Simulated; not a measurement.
# Sn2Co2N8, PBE with spin-orbit coupling: a self-consistent calculation at fixed positions

Program: an electronic-structure code (development build), plane waves with its own PAW datasets. The cell is a known structure type with other elements put in, at an estimated volume. It was generated, and needn't be a real material.

## Input

Lengths are in Å, energies in eV and positions fractional. Keys for the starting density, mixing and convergence are left out.

```yaml
crystal:
  lattice:
    - [4.845565, 0.0, 0.0]
    - [0.0, 5.912883, 0.0]
    - [-0.046482, 0.0, 5.111667]
  atoms:
    - { symbol: Sn, position: [0.0, 0.185, 0.25] }
    - { symbol: Sn, position: [0.0, 0.815, 0.75] }
    - { symbol: Co, position: [0.5, 0.67338, 0.25] }
    - { symbol: Co, position: [0.5, 0.32662, 0.75] }
    - { symbol: "N", position: [0.2179, 0.8928, 0.0646] }
    - { symbol: "N", position: [0.7821, 0.8928, 0.4354] }
    - { symbol: "N", position: [0.7821, 0.1072, 0.9354] }
    - { symbol: "N", position: [0.2179, 0.1072, 0.5646] }
    - { symbol: "N", position: [0.2551, 0.3772, 0.1021] }
    - { symbol: "N", position: [0.7449, 0.3772, 0.3979] }
    - { symbol: "N", position: [0.7449, 0.6228, 0.8979] }
    - { symbol: "N", position: [0.2551, 0.6228, 0.6021] }
kpoints:
  mp_grid: { grid: [4, 3, 4], shift: [0.0, 0.5, 0.0] }
magnetization:
  noncollinear: true
  spin_orbit: true
scf:
  occupations: { method: fermi_dirac }
hamiltonian:
  pseudopotentials: { kind: paw_fr }
  xc: pbe
total_charge: -1
basis:
  ecutwfc: 420
```

## Result

- Free energy: -25344.5915 eV per cell, -2112.0493 eV per atom (its zero depends on the PAW datasets)
- Energy extrapolated to zero smearing: -25344.3884 eV per cell
- Valence electrons: 103
- k-points at the start of the run: 20
- Spin: spinor wavefunctions, with every site's spin moment under 0.01 μB

Electrons near each atom are the smooth valence density's integral over a sphere (radii in Å: Sn 1.40, Co 1.39, N 1.02). The spheres may overlap, only waves up to 11 Å⁻¹ are summed, and the values aren't ionic charges.

| Atom | Electrons |
|---|---|
| Sn 1 | 13.65 |
| Sn 2 | 13.65 |
| Co 3 | 16.47 |
| Co 4 | 16.47 |
| N 5 | 4.70 |
| N 6 | 4.70 |
| N 7 | 4.70 |
| N 8 | 4.70 |
| N 9 | 4.73 |
| N 10 | 4.73 |
| N 11 | 4.73 |
| N 12 | 4.73 |

Long-wave Fourier components of the smooth valence density, as its integral over the cell times exp(-iG·r), in electrons:

| h k l | d, Å | Re | Im |
|---|---|---|---|
| 0 1 0 | 5.913 | -3.82 | 0.00 |
| 1 0 0 | 4.845 | -4.98 | 0.00 |
| 0 1 1 | 3.867 | 4.12 | 0.00 |
| 0 1 -1 | 3.867 | -4.12 | 0.00 |
| 1 1 0 | 3.748 | 23.0 | 0.00 |
| 1 -1 0 | 3.748 | 23.0 | 0.00 |
| 1 1 -1 | 3.033 | 36.3 | 0.00 |
| 1 -1 -1 | 3.033 | -36.3 | 0.00 |
| 1 1 1 | 3.012 | -36.1 | 0.00 |
| 1 -1 1 | 3.012 | 36.1 | 0.00 |
| 0 2 0 | 2.956 | -21.7 | 0.00 |
| 0 2 1 | 2.559 | -17.7 | 0.00 |
| 0 2 -1 | 2.559 | 17.7 | 0.00 |
| 0 0 2 | 2.556 | -25.6 | 0.00 |

This state isn't known to be the ground state.
